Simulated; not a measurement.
# BeSe, PBEsol with spin-orbit coupling: a self-consistent calculation at fixed positions

Program: an electronic-structure code (development build), plane waves with its own PAW datasets. The cell is strained, with displaced atoms. It was generated, and needn't be a real material.

## Input

Lengths are in Å, energies in eV and positions fractional. Keys for the starting density, mixing and convergence are left out.

```yaml
crystal:
  lattice:
    - [0.032982, 2.580954, 2.549078]
    - [2.616955, -0.019666, 2.601726]
    - [2.619745, 2.636392, -0.022455]
  atoms:
    - { symbol: Be, position: [0.970179, 0.005221, 0.011917] }
    - { symbol: Se, position: [0.224486, 0.283931, 0.24288] }
kpoints:
  mp_grid: { grid: [6, 6, 6], shift: [0.0, 0.5, 0.0] }
magnetization:
  noncollinear: true
  spin_orbit: true
scf:
  occupations: { method: fermi_dirac }
hamiltonian:
  pseudopotentials: { kind: paw_fr }
  xc: pbesol
basis:
  ecutwfc: 420
```

## Result

- Free energy: -5516.2607 eV per cell, -2758.1304 eV per atom (its zero depends on the PAW datasets)
- Energy extrapolated to zero smearing: -5516.2607 eV per cell
- Valence electrons: 18
- k-points at the start of the run: 108
- Spin: spinor wavefunctions, with every site's spin moment under 0.01 μB

Electrons near each atom are the smooth valence density's integral over a sphere (radii in Å: Be 1.31, Se 1.40). The spheres may overlap, only waves up to 11 Å⁻¹ are summed, and the values aren't ionic charges.

| Atom | Electrons |
|---|---|
| Be 1 | 2.05 |
| Se 2 | 15.25 |

Long-wave Fourier components of the smooth valence density, as its integral over the cell times exp(-iG·r), in electrons:

| h k l | d, Å | Re | Im |
|---|---|---|---|
| 0 0 1 | 3.035 | 1.04 | -11.0 |
| 0 1 0 | 3.031 | -1.78 | -10.8 |
| 1 1 1 | 3.001 | 0.62 | 11.0 |
| 1 0 0 | 2.950 | 2.22 | -10.6 |
| 1 0 1 | 2.618 | -9.36 | -1.98 |
| 0 1 1 | 2.602 | -9.39 | 1.61 |
| 1 1 0 | 2.586 | -9.47 | 0.58 |
| 0 1 -1 | 1.867 | 6.99 | -1.83 |
| 1 1 2 | 1.858 | 7.21 | 0.26 |
| 1 2 1 | 1.845 | 6.95 | -1.56 |
| 1 -1 0 | 1.832 | 6.56 | 2.58 |
| 1 0 -1 | 1.823 | 6.99 | 0.83 |
| 2 1 1 | 1.813 | 6.91 | 1.07 |
| 1 0 2 | 1.593 | -1.58 | 5.80 |

This state isn't known to be the ground state.
